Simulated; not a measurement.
# Cs2La2Cd2Se6, r2SCAN: a self-consistent calculation at fixed positions

Program: an electronic-structure code (development build), plane waves with its own PAW datasets. The cell is a known structure type with other elements put in, then strained and with its atoms displaced. It was generated, and needn't be a real material.

## Input

Lengths are in Å, energies in eV and positions fractional. Keys for the starting density, mixing and convergence are left out.

```yaml
crystal:
  lattice:
    - [4.254573, -0.069572, 0.003963]
    - [2.257112, -7.988033, 0.010277]
    - [-0.010343, 0.011604, -11.373594]
  atoms:
    - { symbol: Cs, position: [0.703981, 0.534961, 0.738719] }
    - { symbol: Cs, position: [0.261212, 0.499837, 0.257476] }
    - { symbol: La, position: [0.014324, 0.000269, 0.007266] }
    - { symbol: La, position: [0.008933, 0.990041, 0.504808] }
    - { symbol: Cd, position: [0.467181, 0.077931, 0.736307] }
    - { symbol: Cd, position: [0.546031, 0.902685, 0.250545] }
    - { symbol: Se, position: [0.393096, 0.248796, 0.960486] }
    - { symbol: Se, position: [0.615229, 0.745933, 0.459923] }
    - { symbol: Se, position: [0.674121, 0.764735, 0.059623] }
    - { symbol: Se, position: [0.375541, 0.223961, 0.542849] }
    - { symbol: Se, position: [0.073716, 0.874349, 0.750547] }
    - { symbol: Se, position: [0.915907, 0.117924, 0.244779] }
kpoints:
  mp_grid: { grid: [5, 3, 2], shift: [0.0, 0.0, 0.0] }
magnetization:
  spin_polarized: false
scf:
  occupations: { method: gaussian, width: 0.0183 }
  lower_state_search: "off"
hamiltonian:
  pseudopotentials: { kind: paw }
  xc: r2scan
basis:
  ecutwfc: 500
```

## Result

- Free energy: -73325.0574 eV per cell, -6110.4215 eV per atom (its zero depends on the PAW datasets)
- Energy extrapolated to zero smearing: -73325.0574 eV per cell
- Valence electrons: 176
- k-points at the start of the run: 16
- Spin: not polarised

Electrons near each atom are the smooth valence density's integral over a sphere (radii in Å: Cs 1.40, La 1.40, Cd 1.40, Se 1.40). The spheres may overlap, only waves up to 11 Å⁻¹ are summed, and the values aren't ionic charges.

| Atom | Electrons |
|---|---|
| Cs 1 | 6.69 |
| Cs 2 | 6.68 |
| La 3 | 8.22 |
| La 4 | 8.23 |
| Cd 5 | 18.79 |
| Cd 6 | 18.84 |
| Se 7 | 15.05 |
| Se 8 | 15.13 |
| Se 9 | 15.23 |
| Se 10 | 15.20 |
| Se 11 | 15.17 |
| Se 12 | 15.13 |

Long-wave Fourier components of the smooth valence density, as its integral over the cell times exp(-iG·r), in electrons:

| h k l | d, Å | Re | Im |
|---|---|---|---|
| 0 0 1 | 11.374 | -2.59 | -1.86 |
| 0 1 0 | 7.950 | 60.7 | 4.72 |
| 0 1 -1 | 6.522 | -14.4 | -2.08 |
| 0 1 1 | 6.510 | 12.7 | -0.29 |
| 0 0 2 | 5.687 | -12.2 | -8.59 |
| 0 1 -2 | 4.630 | -21.2 | 1.20 |
| 0 1 2 | 4.621 | -20.3 | -10.7 |
| 1 1 0 | 4.142 | -31.6 | 3.20 |
| 1 0 0 | 4.075 | -32.5 | 3.86 |
| 0 2 0 | 3.975 | -14.6 | -2.08 |
| 1 1 -1 | 3.895 | 16.4 | 5.47 |
| 1 1 1 | 3.889 | -14.7 | 7.57 |
| 1 0 -1 | 3.838 | -16.6 | 4.71 |
| 1 0 1 | 3.835 | 25.9 | 2.24 |

This state isn't known to be the ground state.
